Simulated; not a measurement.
# Hg2Rh2Sn2, r2SCAN: a self-consistent calculation at fixed positions

Program: an electronic-structure code (development build), plane waves with its own PAW datasets. The cell is a known structure type with other elements put in, at an estimated volume. It was generated, and needn't be a real material.

## Input

Lengths are in Å, energies in eV and positions fractional. Keys for the starting density, mixing and convergence are left out.

```yaml
crystal:
  lattice:
    - [4.426186, 0.0, 0.0]
    - [-2.213093, 3.833193, 0.0]
    - [0.0, 0.0, 8.84964]
  atoms:
    - { symbol: Hg, position: [0.3333, 0.6667, 0.25] }
    - { symbol: Hg, position: [0.6666, 0.3333, 0.75] }
    - { symbol: Rh, position: [0.0, 0.0, 0.0] }
    - { symbol: Rh, position: [0.0, 0.0, 0.5] }
    - { symbol: Sn, position: [0.3333, 0.6667, 0.75] }
    - { symbol: Sn, position: [0.6666, 0.3333, 0.25] }
kpoints:
  mp_grid: { grid: [5, 5, 2], shift: [0.0, 0.0, 0.5] }
magnetization:
  spin_polarized: false
scf:
  occupations: { method: fermi_dirac, width: 0.0433 }
  lower_state_search: "off"
hamiltonian:
  pseudopotentials: { kind: paw }
  xc: r2scan
basis:
  ecutwfc: 500
```

## Result

- Free energy: -52557.2604 eV per cell, -8759.5434 eV per atom (its zero depends on the PAW datasets)
- Energy extrapolated to zero smearing: -52557.2324 eV per cell
- Valence electrons: 102
- k-points at the start of the run: 9
- Spin: not polarised

Electrons near each atom are the smooth valence density's integral over a sphere (radii in Å: Hg 1.40, Rh 1.40, Sn 1.40). The spheres may overlap, only waves up to 11 Å⁻¹ are summed, and the values aren't ionic charges.

| Atom | Electrons |
|---|---|
| Hg 1 | 18.82 |
| Hg 2 | 18.82 |
| Rh 3 | 15.77 |
| Rh 4 | 15.77 |
| Sn 5 | 12.36 |
| Sn 6 | 12.36 |

Long-wave Fourier components of the smooth valence density, as its integral over the cell times exp(-iG·r), in electrons:

| h k l | d, Å | Re | Im |
|---|---|---|---|
| 0 0 2 | 4.425 | -25.5 | 0.00 |
| 0 1 0 | 3.833 | 0.89 | 0.00 |
| 1 0 0 | 3.833 | 0.87 | -0.01 |
| 1 -1 0 | 3.833 | 0.87 | -0.01 |
| 0 1 1 | 3.517 | 8.40 | 0.00 |
| 0 1 -1 | 3.517 | -8.40 | 0.00 |
| 1 0 1 | 3.517 | -8.40 | 0.00 |
| 1 0 -1 | 3.517 | 8.40 | 0.00 |
| 1 -1 1 | 3.517 | 8.40 | 0.00 |
| 1 -1 -1 | 3.517 | -8.40 | 0.00 |
| 0 1 2 | 2.897 | 40.8 | 0.00 |
| 0 1 -2 | 2.897 | 40.8 | 0.00 |
| 1 0 2 | 2.897 | 40.8 | 0.01 |
| 1 0 -2 | 2.897 | 40.8 | 0.01 |

This state isn't known to be the ground state.
